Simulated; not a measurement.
# AuAl, r2SCAN with spin-orbit coupling: a self-consistent calculation at fixed positions

Program: an electronic-structure code (development build), plane waves with its own PAW datasets. The cell is a known structure type with other elements put in, at an estimated volume. It was generated, and needn't be a real material.

## Input

Lengths are in Å, energies in eV and positions fractional. Keys for the starting density, mixing and convergence are left out.

```yaml
crystal:
  lattice:
    - [3.218844, 0.0, 0.0]
    - [0.0, 3.218844, 0.0]
    - [0.0, 0.0, 3.218844]
  atoms:
    - { symbol: Au, position: [0.0, 0.0, 0.0] }
    - { symbol: Al, position: [0.5, 0.5, 0.5] }
kpoints:
  mp_grid: { grid: [6, 6, 6], shift: [0.5, 0.5, 0.5] }
magnetization:
  noncollinear: true
  spin_orbit: true
scf:
  occupations: { method: fermi_dirac }
hamiltonian:
  pseudopotentials: { kind: paw_fr }
  xc: r2scan
basis:
  ecutwfc: 500
```

## Result

- Free energy: -13679.2553 eV per cell, -6839.6277 eV per atom (its zero depends on the PAW datasets)
- Energy extrapolated to zero smearing: -13679.2431 eV per cell
- Valence electrons: 22
- k-points at the start of the run: 10
- Spin: spinor wavefunctions, with every site's spin moment under 0.01 μB

Electrons near each atom are the smooth valence density's integral over a sphere (radii in Å: Au 1.40, Al 1.40). The spheres may overlap, only waves up to 11 Å⁻¹ are summed, and the values aren't ionic charges.

| Atom | Electrons |
|---|---|
| Au 1 | 17.98 |
| Al 2 | 2.00 |

Long-wave Fourier components of the smooth valence density, as its integral over the cell times exp(-iG·r), in electrons:

| h k l | d, Å | Re | Im |
|---|---|---|---|
| 0 0 1 | 3.219 | 11.8 | 0.00 |
| 0 1 0 | 3.219 | 11.8 | 0.00 |
| 1 0 0 | 3.219 | 11.8 | 0.00 |
| 0 1 1 | 2.276 | 8.48 | 0.00 |
| 0 1 -1 | 2.276 | 8.48 | 0.00 |
| 1 0 1 | 2.276 | 8.48 | 0.00 |
| 1 0 -1 | 2.276 | 8.48 | 0.00 |
| 1 1 0 | 2.276 | 8.48 | 0.00 |
| 1 -1 0 | 2.276 | 8.48 | 0.00 |
| 1 1 1 | 1.858 | 6.30 | 0.00 |
| 1 1 -1 | 1.858 | 6.30 | 0.00 |
| 1 -1 1 | 1.858 | 6.30 | 0.00 |
| 1 -1 -1 | 1.858 | 6.30 | 0.00 |
| 0 0 2 | 1.609 | 4.36 | 0.00 |

This state isn't known to be the ground state.
